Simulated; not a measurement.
# KCrF6Cs2, a composed functional: a self-consistent calculation at fixed positions

Program: an electronic-structure code (development build), plane waves with its own PAW datasets. The cell is strained, with displaced atoms. It was generated, and needn't be a real material.

## Input

Lengths are in Å, energies in eV and positions fractional. Keys for the starting density, mixing and convergence are left out.

```yaml
crystal:
  lattice:
    - [0.025176, 4.589232, 4.572932]
    - [4.638899, 0.004457, 4.593651]
    - [4.622546, 4.593599, 0.02081]
  atoms:
    - { symbol: K, position: [0.49039, 0.532603, 0.492565] }
    - { symbol: Cr, position: [0.95234, 0.952239, 0.052401] }
    - { symbol: F, position: [0.778975, 0.229266, 0.19846] }
    - { symbol: F, position: [0.216164, 0.784478, 0.193382] }
    - { symbol: F, position: [0.214189, 0.798952, 0.772693] }
    - { symbol: F, position: [0.782087, 0.180016, 0.807565] }
    - { symbol: F, position: [0.202968, 0.204441, 0.820316] }
    - { symbol: F, position: [0.797139, 0.780611, 0.241678] }
    - { symbol: Cs, position: [0.274132, 0.241851, 0.252885] }
    - { symbol: Cs, position: [0.749744, 0.72751, 0.760178] }
kpoints:
  mp_grid: { grid: [4, 4, 4], shift: [0.5, 0.0, 0.0] }
magnetization:
  spin_polarized: false
scf:
  occupations: { method: fermi_dirac }
  lower_state_search: "off"
hamiltonian:
  pseudopotentials: { kind: paw }
  xc: { exchange: { rpbe: 0.15, b88: 0.85 }, correlation: lyp }
basis:
  ecutwfc: 420
```

## Result

- Free energy: -21175.3849 eV per cell, -2117.5385 eV per atom (its zero depends on the PAW datasets)
- Energy extrapolated to zero smearing: -21175.2138 eV per cell
- Valence electrons: 83
- k-points at the start of the run: 32
- Spin: not polarised

Electrons near each atom are the smooth valence density's integral over a sphere (radii in Å: K 1.40, Cr 1.40, F 0.96, Cs 1.40). The spheres may overlap, only waves up to 11 Å⁻¹ are summed, and the values aren't ionic charges.

| Atom | Electrons |
|---|---|
| K 1 | 7.86 |
| Cr 2 | 15.46 |
| F 3 | 6.69 |
| F 4 | 6.71 |
| F 5 | 6.69 |
| F 6 | 6.70 |
| F 7 | 6.66 |
| F 8 | 7.01 |
| Cs 9 | 6.69 |
| Cs 10 | 6.69 |

Long-wave Fourier components of the smooth valence density, as its integral over the cell times exp(-iG·r), in electrons:

| h k l | d, Å | Re | Im |
|---|---|---|---|
| 1 1 1 | 5.323 | 15.5 | 3.45 |
| 0 1 0 | 5.316 | 14.0 | 4.99 |
| 0 0 1 | 5.291 | 15.2 | -4.26 |
| 1 0 0 | 5.285 | 12.5 | 2.93 |
| 0 1 1 | 4.618 | 21.0 | -2.51 |
| 1 0 1 | 4.589 | 21.7 | 0.56 |
| 1 1 0 | 4.573 | 19.9 | 5.23 |
| 1 2 1 | 3.264 | 11.3 | 8.38 |
| 1 1 2 | 3.258 | 13.2 | -7.36 |
| 1 -1 0 | 3.252 | 12.9 | -0.41 |
| 2 1 1 | 3.239 | 12.0 | 5.02 |
| 0 1 -1 | 3.239 | 12.6 | -0.24 |
| 1 0 -1 | 3.235 | 11.4 | 4.42 |
| 1 2 2 | 2.789 | 2.03 | 2.82 |

This state isn't known to be the ground state.
